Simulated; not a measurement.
# Ca2O4H4N, PBE: a self-consistent calculation at fixed positions

Program: an electronic-structure code (development build), plane waves with its own PAW datasets. The cell is a crystal's, with a point defect. It was generated, and needn't be a real material.

## Input

Lengths are in Å, energies in eV and positions fractional. Keys for the starting density, mixing and convergence are left out.

```yaml
crystal:
  lattice:
    - [3.597359, 0.014663, -4.911228]
    - [-1.80699, 3.122857, -0.015387]
    - [3.615936, -0.02313, 4.924834]
  atoms:
    - { symbol: Ca, position: [0.995813, 0.99257, 0.989424] }
    - { symbol: Ca, position: [0.506156, 0.992512, 0.504007] }
    - { symbol: O, position: [0.035939, 0.645777, 0.27659] }
    - { symbol: O, position: [0.547202, 0.657099, 0.78394] }
    - { symbol: O, position: [0.444722, 0.326965, 0.203237] }
    - { symbol: O, position: [0.950099, 0.349403, 0.723741] }
    - { symbol: H, position: [0.459487, 0.671064, 0.885039] }
    - { symbol: H, position: [0.945708, 0.6485, 0.377117] }
    - { symbol: H, position: [0.045659, 0.338151, 0.633429] }
    - { symbol: H, position: [0.543283, 0.346784, 0.122007] }
    - { symbol: "N", position: [0.078734, 0.026997, 0.529213] }
kpoints:
  mp_grid: { grid: [4, 6, 4], shift: [0.0, 0.5, 0.0] }
magnetization:
  spin_polarized: true
scf:
  occupations: { method: cold, width: 0.282 }
hamiltonian:
  pseudopotentials: { kind: paw }
  xc: pbe
total_charge: 1
basis:
  ecutwfc: 420
```

## Result

- Free energy: -6356.2603 eV per cell, -577.8418 eV per atom (its zero depends on the PAW datasets)
- Energy extrapolated to zero smearing: -6356.2998 eV per cell
- Valence electrons: 52
- k-points at the start of the run: 48
- Spin: collinear
- Total spin moment of the cell: about 2.1 μB

Electrons near each atom are the smooth valence density's integral over a sphere (radii in Å: Ca 1.40, O 0.95, H 0.66, N 1.02). The spheres may overlap, only waves up to 11 Å⁻¹ are summed, and the values aren't ionic charges. The spin moments are the program's own, from other spheres that don't overlap.

| Atom | Electrons | Spin moment, μB |
|---|---|---|
| Ca 1 | 8.52 | 0.01 |
| Ca 2 | 8.49 | 0.00 |
| O 3 | 5.83 | 0.09 |
| O 4 | 5.83 | 0.06 |
| O 5 | 5.88 | 0.04 |
| O 6 | 5.86 | 0.08 |
| H 7 | 1.15 | 0.00 |
| H 8 | 1.26 | 0.00 |
| H 9 | 1.36 | 0.00 |
| H 10 | 1.29 | 0.00 |
| N 11 | 4.67 | 0.55 |

Long-wave Fourier components of the smooth valence density, as its integral over the cell times exp(-iG·r), in electrons:

| h k l | d, Å | Re | Im |
|---|---|---|---|
| 1 0 0 | 5.270 | 3.59 | -1.30 |
| 0 0 1 | 5.267 | -3.16 | 1.78 |
| 1 0 -1 | 4.918 | 10.6 | 0.64 |
| 0 1 -1 | 3.397 | -3.24 | -0.63 |
| 1 -1 0 | 3.378 | 3.23 | -1.04 |
| 1 -1 1 | 3.126 | -0.77 | 0.92 |
| 0 1 0 | 3.121 | 3.52 | -0.47 |
| 1 0 1 | 3.120 | -0.90 | 1.90 |
| 2 0 -1 | 2.903 | -2.42 | 2.57 |
| 1 0 -2 | 2.902 | 3.15 | -1.87 |
| 0 1 -2 | 2.647 | 28.4 | 0.66 |
| 1 1 -1 | 2.644 | -6.72 | 0.92 |
| 2 0 0 | 2.635 | 26.7 | -1.45 |
| 0 0 2 | 2.634 | -2.21 | -1.30 |

This state isn't known to be the ground state.
